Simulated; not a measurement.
# HgS2C, PBE: a self-consistent calculation at fixed positions

Program: an electronic-structure code (development build), plane waves with its own PAW datasets. The cell is a known structure type with other elements put in, then strained and with its atoms displaced. It was generated, and needn't be a real material.

## Input

Lengths are in Å, energies in eV and positions fractional. Keys for the starting density, mixing and convergence are left out.

```yaml
crystal:
  lattice:
    - [3.308908, 0.040056, -0.012902]
    - [-1.619764, 2.905875, -0.065606]
    - [-1.669535, 0.783437, 7.0114]
  atoms:
    - { symbol: Hg, position: [0.161673, 0.824897, 0.502424] }
    - { symbol: S, position: [0.380284, 0.589083, 0.179991] }
    - { symbol: C, position: [0.987362, 0.980769, 0.002747] }
    - { symbol: S, position: [0.60318, 0.372742, 0.833718] }
kpoints:
  mp_grid: { grid: [6, 6, 3], shift: [0.0, 0.5, 0.0] }
magnetization:
  spin_polarized: false
scf:
  occupations: { method: fermi_dirac }
  lower_state_search: "off"
hamiltonian:
  pseudopotentials: { kind: paw }
  xc: pbe
basis:
  ecutwfc: 420
```

## Result

- Free energy: -15863.2780 eV per cell, -3965.8195 eV per atom (its zero depends on the PAW datasets)
- Energy extrapolated to zero smearing: -15863.2446 eV per cell
- Valence electrons: 36
- k-points at the start of the run: 54
- Spin: not polarised

Electrons near each atom are the smooth valence density's integral over a sphere (radii in Å: Hg 1.40, S 1.32, C 1.06). The spheres may overlap, only waves up to 11 Å⁻¹ are summed, and the values aren't ionic charges.

| Atom | Electrons |
|---|---|
| Hg 1 | 18.46 |
| S 2 | 5.11 |
| C 3 | 3.26 |
| S 4 | 5.12 |

Long-wave Fourier components of the smooth valence density, as its integral over the cell times exp(-iG·r), in electrons:

| h k l | d, Å | Re | Im |
|---|---|---|---|
| 0 0 1 | 7.022 | -9.83 | 0.00 |
| 0 0 2 | 3.511 | 12.8 | -0.20 |
| 0 1 0 | 2.914 | 3.90 | 10.7 |
| 1 0 0 | 2.870 | 4.82 | -10.3 |
| 1 0 -1 | 2.826 | -3.39 | 10.3 |
| 1 -1 -1 | 2.818 | 4.46 | 10.3 |
| 0 1 1 | 2.781 | -2.58 | -10.1 |
| 1 -1 0 | 2.764 | -3.21 | -10.1 |
| 0 1 -1 | 2.610 | -6.51 | -10.2 |
| 1 0 1 | 2.514 | -6.95 | 9.13 |
| 1 -1 -2 | 2.488 | -6.56 | -9.15 |
| 1 0 -2 | 2.428 | 10.2 | -7.86 |
| 1 -1 1 | 2.381 | 9.71 | 7.99 |
| 0 1 2 | 2.348 | 9.02 | 8.78 |

This state isn't known to be the ground state.
